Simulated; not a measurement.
# RhLiO2, a composed functional: a self-consistent calculation at fixed positions

Program: an electronic-structure code (development build), plane waves with its own PAW datasets. The cell matches entry 1008161 of the Crystallography Open Database, at 1.010 times its volume per atom.

## Input

Lengths are in Å, energies in eV and positions fractional. Keys for the starting density, mixing and convergence are left out.

```yaml
crystal:
  lattice:
    - [3.03017, 0.0, 0.0]
    - [-1.515085, 2.624208, 0.0]
    - [-1.515085, 0.874736, 4.782723]
  atoms:
    - { symbol: Rh, position: [0.0, 0.0, 0.0], spin: 1.0 }
    - { symbol: Li, position: [0.5, 0.5, 0.5] }
    - { symbol: O, position: [0.25, 0.75, 0.75] }
    - { symbol: O, position: [0.75, 0.25, 0.25] }
kpoints:
  mp_grid: { grid: [4, 4, 2], shift: [0, 0, 0] }
magnetization:
  spin_polarized: true
scf:
  occupations: { method: fermi_dirac }
hamiltonian:
  pseudopotentials: { kind: paw }
  xc: { exchange: pbe, correlation: pbe, exx: { coeff: 0.402 } }
basis:
  ecutwfc: 420
```

## Result

The hybrid ran on the mesh above. Its free energy and density were then corrected to a 7×7×4 mesh, by adding the change that a PBE run showed between the two meshes.

- Free energy: -7745.0079 eV per cell, -1936.2520 eV per atom (its zero depends on the PAW datasets)
- Valence electrons: 32
- k-points at the start of the run: 14
- Spin: collinear, with every site's spin moment under 0.01 μB

Electrons near each atom are the smooth valence density's integral over a sphere (radii in Å: Rh 1.40, Li 1.40, O 0.95). The spheres may overlap, only waves up to 11 Å⁻¹ are summed, and the values aren't ionic charges.

| Atom | Electrons |
|---|---|
| Rh 1 | 16.32 |
| Li 2 | 3.28 |
| O 3 | 5.70 |
| O 4 | 5.70 |

Long-wave Fourier components of the smooth valence density, as its integral over the cell times exp(-iG·r), in electrons:

| h k l | d, Å | Re | Im |
|---|---|---|---|
| 0 0 1 | 4.783 | 11.4 | 0.00 |
| 0 1 0 | 2.581 | 7.51 | 0.00 |
| 1 0 0 | 2.581 | 7.51 | 0.00 |
| 1 -1 -1 | 2.581 | 7.51 | 0.00 |
| 0 1 1 | 2.465 | 2.76 | 0.00 |
| 1 0 -1 | 2.465 | 2.76 | 0.00 |
| 1 -1 0 | 2.465 | 2.76 | 0.00 |
| 0 0 2 | 2.391 | 2.73 | 0.00 |
| 0 1 -1 | 2.118 | 15.2 | 0.00 |
| 1 0 1 | 2.118 | 15.2 | 0.00 |
| 1 -1 -2 | 2.118 | 15.2 | 0.00 |
| 0 1 2 | 1.937 | 4.95 | 0.00 |
| 1 0 -2 | 1.937 | 4.95 | 0.00 |
| 1 -1 1 | 1.937 | 4.96 | 0.00 |

This state isn't known to be the ground state.
